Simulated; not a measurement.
# V2O2Cl2, a composed functional: a self-consistent calculation at fixed positions

Program: an electronic-structure code (development build), plane waves with its own PAW datasets. The cell is a crystal's, with a point defect. It was generated, and needn't be a real material.

## Input

Lengths are in Å, energies in eV and positions fractional. Keys for the starting density, mixing and convergence are left out.

```yaml
crystal:
  lattice:
    - [3.856556, 0.108186, 0.007942]
    - [0.094448, 3.230002, -0.057748]
    - [0.016619, -0.138419, 7.849041]
  atoms:
    - { symbol: V, position: [0.017324, 0.42635, 0.118473], spin: 2.0 }
    - { symbol: V, position: [0.54077, 0.0292, 0.892937], spin: 2.0 }
    - { symbol: O, position: [0.965709, 0.013106, 0.360197], spin: 0.0 }
    - { symbol: Cl, position: [0.471623, 0.478035, 0.68218], spin: 0.0 }
    - { symbol: Cl, position: [0.024027, 0.949109, 0.945634], spin: 0.0 }
    - { symbol: O, position: [0.487105, 0.543366, 0.046374], spin: 0.0 }
kpoints:
  mp_grid: { grid: [5, 6, 3], shift: [0, 0, 0] }
magnetization:
  spin_polarized: true
scf:
  occupations: { method: fermi_dirac }
hamiltonian:
  pseudopotentials: { kind: paw }
  xc:
    exchange: hjs_pbesol
    correlation: pbesol
    exx: { coeff: 0.321, omega: 0.273 }
total_charge: 2
basis:
  ecutwfc: 420
```

## Result

- Free energy: -9062.2173 eV per cell, -1510.3695 eV per atom (its zero depends on the PAW datasets)
- Energy extrapolated to zero smearing: -9062.2023 eV per cell
- Valence electrons: 50
- k-points at the start of the run: 46
- Spin: collinear
- Total spin moment of the cell: about -1.6 μB

Electrons near each atom are the smooth valence density's integral over a sphere (radii in Å: V 1.40, O 0.95, Cl 1.28). The spheres may overlap, only waves up to 11 Å⁻¹ are summed, and the values aren't ionic charges. The spin moments are the program's own, from other spheres that don't overlap.

| Atom | Electrons | Spin moment, μB |
|---|---|---|
| V 1 | 12.42 | 1.45 |
| V 2 | 13.24 | -1.24 |
| O 3 | 4.99 | -1.72 |
| Cl 4 | 6.07 | 0.04 |
| Cl 5 | 7.09 | -0.01 |
| O 6 | 5.74 | -0.01 |

Long-wave Fourier components of the smooth valence density, as its integral over the cell times exp(-iG·r), in electrons:

| h k l | d, Å | Re | Im |
|---|---|---|---|
| 0 0 1 | 7.845 | 23.0 | 1.31 |
| 0 0 2 | 3.923 | 7.04 | 1.17 |
| 1 0 0 | 3.852 | -0.11 | 0.56 |
| 1 0 1 | 3.465 | -2.83 | -16.0 |
| 1 0 -1 | 3.450 | -1.67 | 15.5 |
| 0 1 0 | 3.225 | 0.61 | -3.85 |
| 0 1 -1 | 3.021 | 0.02 | -7.29 |
| 0 1 1 | 2.946 | -2.67 | 4.49 |
| 1 0 2 | 2.756 | -4.60 | -5.02 |
| 1 0 -2 | 2.740 | 3.08 | 4.91 |
| 0 0 3 | 2.615 | 2.20 | -2.69 |
| 1 1 0 | 2.545 | -0.59 | 1.54 |
| 0 1 -2 | 2.536 | 2.71 | -21.1 |
| 0 1 2 | 2.448 | -0.96 | 22.8 |

This state isn't known to be the ground state.
